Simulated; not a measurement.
# AgC, r2SCAN with spin-orbit coupling: a self-consistent calculation at fixed positions

Program: an electronic-structure code (development build), plane waves with its own PAW datasets. The cell is a known structure type with other elements put in, at an estimated volume. It was generated, and needn't be a real material.

## Input

Lengths are in Å, energies in eV and positions fractional. Keys for the starting density, mixing and convergence are left out.

```yaml
crystal:
  lattice:
    - [2.779008, 0.0, 0.0]
    - [0.0, 2.779008, 0.0]
    - [0.0, 0.0, 2.779008]
  atoms:
    - { symbol: Ag, position: [0.0, 0.0, 0.0] }
    - { symbol: C, position: [0.5, 0.5, 0.5] }
kpoints:
  mp_grid: { grid: [6, 6, 6], shift: [0.0, 0.0, 0.0] }
magnetization:
  noncollinear: true
  spin_orbit: true
scf:
  occupations: { method: fermi_dirac }
hamiltonian:
  pseudopotentials: { kind: paw_fr }
  xc: r2scan
basis:
  ecutwfc: 500
```

## Result

- Free energy: -7843.0866 eV per cell, -3921.5433 eV per atom (its zero depends on the PAW datasets)
- Energy extrapolated to zero smearing: -7843.0744 eV per cell
- Valence electrons: 23
- k-points at the start of the run: 20
- Spin: spinor wavefunctions, with every site's spin moment under 0.01 μB

Electrons near each atom are the smooth valence density's integral over a sphere (radii in Å: Ag 1.40, C 1.06). The spheres may overlap, only waves up to 11 Å⁻¹ are summed, and the values aren't ionic charges.

| Atom | Electrons |
|---|---|
| Ag 1 | 18.39 |
| C 2 | 3.43 |

Long-wave Fourier components of the smooth valence density, as its integral over the cell times exp(-iG·r), in electrons:

| h k l | d, Å | Re | Im |
|---|---|---|---|
| 0 0 1 | 2.779 | 9.81 | 0.00 |
| 0 1 0 | 2.779 | 9.81 | 0.00 |
| 1 0 0 | 2.779 | 9.81 | 0.00 |
| 0 1 1 | 1.965 | 9.21 | 0.00 |
| 0 1 -1 | 1.965 | 9.21 | 0.00 |
| 1 0 1 | 1.965 | 9.21 | 0.00 |
| 1 0 -1 | 1.965 | 9.21 | 0.00 |
| 1 1 0 | 1.965 | 9.21 | 0.00 |
| 1 -1 0 | 1.965 | 9.21 | 0.00 |
| 1 1 1 | 1.605 | 5.29 | 0.00 |
| 1 1 -1 | 1.605 | 5.29 | 0.00 |
| 1 -1 1 | 1.605 | 5.29 | 0.00 |
| 1 -1 -1 | 1.605 | 5.29 | 0.00 |
| 0 0 2 | 1.389 | 4.46 | 0.00 |

This state isn't known to be the ground state.
